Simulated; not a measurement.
# I, r2SCAN: a self-consistent calculation at fixed positions

Program: an electronic-structure code (development build), plane waves with its own PAW datasets. The cell is a known structure type with other elements put in, then strained and with its atoms displaced. It was generated, and needn't be a real material.

## Input

Lengths are in Å, energies in eV and positions fractional. Keys for the starting density, mixing and convergence are left out.

```yaml
crystal:
  lattice:
    - [-2.186672, 2.187317, 2.187244]
    - [2.186335, -2.189239, 2.188829]
    - [2.186929, 2.189496, -2.189166]
  atoms:
    - { symbol: I, position: [0.018767, 0.036803, 0.019215] }
kpoints:
  mp_grid: { grid: [6, 6, 6], shift: [0.5, 0.5, 0.5] }
magnetization:
  spin_polarized: false
scf:
  occupations: { method: fermi_dirac }
  lower_state_search: "off"
hamiltonian:
  pseudopotentials: { kind: paw }
  xc: r2scan
basis:
  ecutwfc: 500
```

## Result

- Free energy: -7527.4840 eV per cell, -7527.4840 eV per atom (its zero depends on the PAW datasets)
- Energy extrapolated to zero smearing: -7527.4412 eV per cell
- Valence electrons: 17
- k-points at the start of the run: 108
- Spin: not polarised

Electrons near each atom are the smooth valence density's integral over a sphere (radii in Å: I 1.40). The spheres may overlap, only waves up to 11 Å⁻¹ are summed, and the values aren't ionic charges.

| Atom | Electrons |
|---|---|
| I 1 | 14.86 |

Long-wave Fourier components of the smooth valence density, as its integral over the cell times exp(-iG·r), in electrons:

| h k l | d, Å | Re | Im |
|---|---|---|---|
| 0 1 -1 | 3.096 | 10.2 | -1.14 |
| 0 0 1 | 3.094 | 10.2 | -1.24 |
| 1 0 -1 | 3.094 | 10.3 | 0.03 |
| 1 -1 0 | 3.093 | 10.2 | 1.16 |
| 1 0 0 | 3.093 | 10.2 | -1.21 |
| 0 1 0 | 3.093 | 10.0 | -2.36 |
| 1 -1 1 | 2.188 | 7.24 | -0.05 |
| 1 1 -1 | 2.188 | 7.05 | -1.64 |
| 1 -1 -1 | 2.187 | 7.03 | 1.68 |
| 0 1 -2 | 1.787 | 5.55 | 0.06 |
| 1 1 -2 | 1.787 | 5.52 | -0.60 |
| 1 -2 1 | 1.787 | 5.42 | 1.23 |
| 0 2 -1 | 1.787 | 5.23 | -1.86 |
| 1 0 -2 | 1.786 | 5.51 | 0.68 |

This state isn't known to be the ground state.
